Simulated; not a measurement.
# Fe2Cl4, PBE: a self-consistent calculation at fixed positions

Program: an electronic-structure code (development build), plane waves with its own PAW datasets. The cell is a known structure type with other elements put in, at an estimated volume. It was generated, and needn't be a real material.

## Input

Lengths are in Å, energies in eV and positions fractional. Keys for the starting density, mixing and convergence are left out.

```yaml
crystal:
  lattice:
    - [5.81566629, 0.0, 0.0]
    - [0.0, 5.81566629, 0.0]
    - [0.0, 0.0, 3.82293799]
  atoms:
    - { symbol: Fe, position: [0.0, 0.0, 0.0], spin: 4.0 }
    - { symbol: Fe, position: [0.5, 0.5, 0.5], spin: -4.0 }
    - { symbol: Cl, position: [0.304, 0.304, 0.0] }
    - { symbol: Cl, position: [0.696, 0.696, 0.0] }
    - { symbol: Cl, position: [0.804, 0.196, 0.5] }
    - { symbol: Cl, position: [0.196, 0.804, 0.5] }
kpoints:
  mp_grid: { grid: [3, 3, 5], shift: [0.0, 0.0, 0.0] }
magnetization:
  spin_polarized: true
scf:
  occupations: { method: fermi_dirac, width: 0.0566 }
hamiltonian:
  pseudopotentials: { kind: paw }
  xc: pbe
basis:
  ecutwfc: 420
```

## Result

- Free energy: -13282.9507 eV per cell, -2213.8251 eV per atom (its zero depends on the PAW datasets)
- Energy extrapolated to zero smearing: -13282.9393 eV per cell
- Valence electrons: 60
- k-points at the start of the run: 12
- Spin: collinear
- Total spin moment of the cell: about 0.0 μB

Electrons near each atom are the smooth valence density's integral over a sphere (radii in Å: Fe 1.40, Cl 1.28). The spheres may overlap, only waves up to 11 Å⁻¹ are summed, and the values aren't ionic charges. The spin moments are the program's own, from other spheres that don't overlap.

| Atom | Electrons | Spin moment, μB |
|---|---|---|
| Fe 1 | 15.05 | 3.40 |
| Fe 2 | 15.05 | -3.40 |
| Cl 3 | 6.24 | -0.03 |
| Cl 4 | 6.24 | -0.03 |
| Cl 5 | 6.24 | 0.03 |
| Cl 6 | 6.24 | 0.03 |

Long-wave Fourier components of the smooth valence density, as the integral over the cell of the density times exp(-iG·r), in electrons:

| h k l | d, Å | Re | Im |
|---|---|---|---|
| 1 1 0 | 4.112 | 28.0 | 0.00 |
| 1 -1 0 | 4.112 | 28.0 | 0.00 |
| 0 1 1 | 3.195 | 18.2 | 0.00 |
| 0 1 -1 | 3.195 | 18.2 | 0.00 |
| 1 0 1 | 3.195 | 18.2 | 0.00 |
| 1 0 -1 | 3.195 | 18.2 | 0.00 |
| 0 2 0 | 2.908 | 11.9 | 0.00 |
| 2 0 0 | 2.908 | 11.9 | 0.00 |
| 1 1 1 | 2.800 | -11.1 | 0.00 |
| 1 1 -1 | 2.800 | -11.1 | 0.00 |
| 1 -1 1 | 2.800 | 11.1 | 0.00 |
| 1 -1 -1 | 2.800 | 11.1 | 0.00 |
| 1 2 0 | 2.601 | 6.70 | 0.00 |
| 1 -2 0 | 2.601 | -6.70 | 0.00 |

This state isn't known to be the ground state.
